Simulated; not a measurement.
# Pd2MnNa, a composed functional: a self-consistent calculation at fixed positions

Program: an electronic-structure code (development build), plane waves with its own PAW datasets. The cell is a known structure type with other elements put in, then strained and with its atoms displaced. It was generated, and needn't be a real material.

## Input

Lengths are in Å, energies in eV and positions fractional. Keys for the starting density, mixing and convergence are left out.

```yaml
crystal:
  lattice:
    - [-0.011178, 2.991795, 3.009801]
    - [3.129505, -0.137832, 3.136455]
    - [3.009715, 2.998659, -0.018042]
  atoms:
    - { symbol: Pd, position: [0.253363, 0.256937, 0.271386], spin: 1.0 }
    - { symbol: Pd, position: [0.734929, 0.741042, 0.761507], spin: -1.0 }
    - { symbol: Mn, position: [0.005248, 0.995434, 0.018051], spin: 4.5 }
    - { symbol: Na, position: [0.504531, 0.500848, 0.50069] }
kpoints:
  mp_grid: { grid: [3, 3, 3], shift: [0, 0, 0] }
magnetization:
  spin_polarized: true
scf:
  occupations: { method: fermi_dirac, width: 0.0111 }
hamiltonian:
  pseudopotentials: { kind: paw }
  xc: { exchange: pbe, correlation: pbe, exx: { coeff: 0.092 } }
basis:
  ecutwfc: 420
```

## Result

The hybrid ran on the mesh above. Its free energy and density were then corrected to a 5×5×5 mesh, by adding the change that a PBE run showed between the two meshes.

- Free energy: -19332.2459 eV per cell, -4833.0615 eV per atom (its zero depends on the PAW datasets)
- Valence electrons: 60
- k-points at the start of the run: 14
- Spin: collinear
- Total spin moment of the cell: about 4.8 μB

Electrons near each atom are the smooth valence density's integral over a sphere (radii in Å: Pd 1.40, Mn 1.40, Na 1.40). The spheres may overlap, only waves up to 11 Å⁻¹ are summed, and the values aren't ionic charges. The spin moments are the program's own, from other spheres that don't overlap.

| Atom | Electrons | Spin moment, μB |
|---|---|---|
| Pd 1 | 17.39 | 0.20 |
| Pd 2 | 17.39 | 0.20 |
| Mn 3 | 14.29 | 4.01 |
| Na 4 | 8.92 | -0.01 |

Long-wave Fourier components of the smooth valence density, as its integral over the cell times exp(-iG·r), in electrons:

| h k l | d, Å | Re | Im |
|---|---|---|---|
| 0 1 0 | 3.697 | 2.96 | 0.36 |
| 0 0 1 | 3.511 | 3.26 | -1.16 |
| 1 0 0 | 3.501 | 2.62 | -0.23 |
| 1 1 1 | 3.483 | 7.65 | -1.26 |
| 1 1 0 | 3.078 | -6.43 | -1.30 |
| 0 1 1 | 3.072 | -6.41 | 1.34 |
| 1 0 1 | 3.060 | -6.47 | -0.18 |
| 0 1 -1 | 2.222 | 30.9 | 3.05 |
| 1 -1 0 | 2.214 | 31.0 | -0.12 |
| 1 2 1 | 2.212 | 30.6 | -1.88 |
| 1 0 -1 | 2.139 | 29.7 | 2.79 |
| 1 1 2 | 2.124 | 29.0 | -4.65 |
| 2 1 1 | 2.122 | 29.2 | -1.93 |
| 1 2 0 | 1.904 | 4.18 | 0.48 |

This state isn't known to be the ground state.
